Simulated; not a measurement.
# ZnIn2Se4, Hartree-Fock: a self-consistent calculation at fixed positions

Program: an electronic-structure code (development build), plane waves with its own PAW datasets. The cell is a known structure type with other elements put in, then strained and with its atoms displaced. It was generated, and needn't be a real material.

## Input

Lengths are in Å, energies in eV and positions fractional. Keys for the starting density, mixing and convergence are left out.

```yaml
crystal:
  lattice:
    - [-0.10011, 5.889128, -0.032746]
    - [5.451888, -0.10011, -0.138764]
    - [2.813316, 2.926939, -5.762344]
  atoms:
    - { symbol: Zn, position: [0.970906, 0.987707, 0.016269] }
    - { symbol: In, position: [0.755583, 0.281447, 0.501425] }
    - { symbol: Se, position: [0.411652, 0.398072, 0.744085] }
    - { symbol: Se, position: [0.632807, 0.11727, 0.23213] }
    - { symbol: Se, position: [0.887207, 0.863444, 0.752736] }
    - { symbol: Se, position: [0.119655, 0.632996, 0.25389] }
    - { symbol: In, position: [0.478492, 0.508827, 0.00338] }
kpoints:
  mp_grid: { grid: [2, 3, 2], shift: [0, 0, 0] }
magnetization:
  spin_polarized: false
scf:
  occupations: { method: fermi_dirac }
hamiltonian:
  pseudopotentials: { kind: paw }
  xc: hf
basis:
  ecutwfc: 420
```

## Result

The hybrid ran on the mesh above. Its free energy and density were then corrected to a 4×4×3 mesh, by adding the change that a PBE run showed between the two meshes.

- Free energy: -36082.3530 eV per cell, -5154.6219 eV per atom (its zero depends on the PAW datasets)
- Valence electrons: 102
- k-points at the start of the run: 8
- Spin: not polarised

Electrons near each atom are the smooth valence density's integral over a sphere (radii in Å: Zn 1.40, In 1.40, Se 1.40). The spheres may overlap, only waves up to 11 Å⁻¹ are summed, and the values aren't ionic charges.

| Atom | Electrons |
|---|---|
| Zn 1 | 11.27 |
| In 2 | 11.66 |
| Se 3 | 15.39 |
| Se 4 | 15.22 |
| Se 5 | 15.23 |
| Se 6 | 15.39 |
| In 7 | 11.69 |

Long-wave Fourier components of the smooth valence density, as the integral over the cell of the density times exp(-iG·r), in electrons:

| h k l | d, Å | Re | Im |
|---|---|---|---|
| 0 0 1 | 5.671 | 11.4 | -1.07 |
| 1 0 1 | 5.252 | -2.12 | -10.9 |
| 1 0 0 | 5.198 | -0.19 | 13.4 |
| 0 1 1 | 5.007 | 2.87 | 6.62 |
| 0 1 0 | 4.815 | -2.94 | -5.33 |
| 1 -1 0 | 4.070 | 9.24 | -1.54 |
| 1 1 1 | 3.927 | 10.1 | 9.58 |
| 1 -1 -1 | 3.352 | 20.7 | -41.6 |
| 1 1 2 | 3.298 | 22.7 | -46.9 |
| 1 -1 1 | 3.263 | 26.3 | 48.6 |
| 1 0 2 | 3.199 | 2.97 | 8.08 |
| 0 1 2 | 3.181 | -2.70 | -11.9 |
| 1 1 0 | 3.163 | 28.3 | 45.5 |
| 1 0 -1 | 3.163 | 0.68 | -3.15 |

This state isn't known to be the ground state.
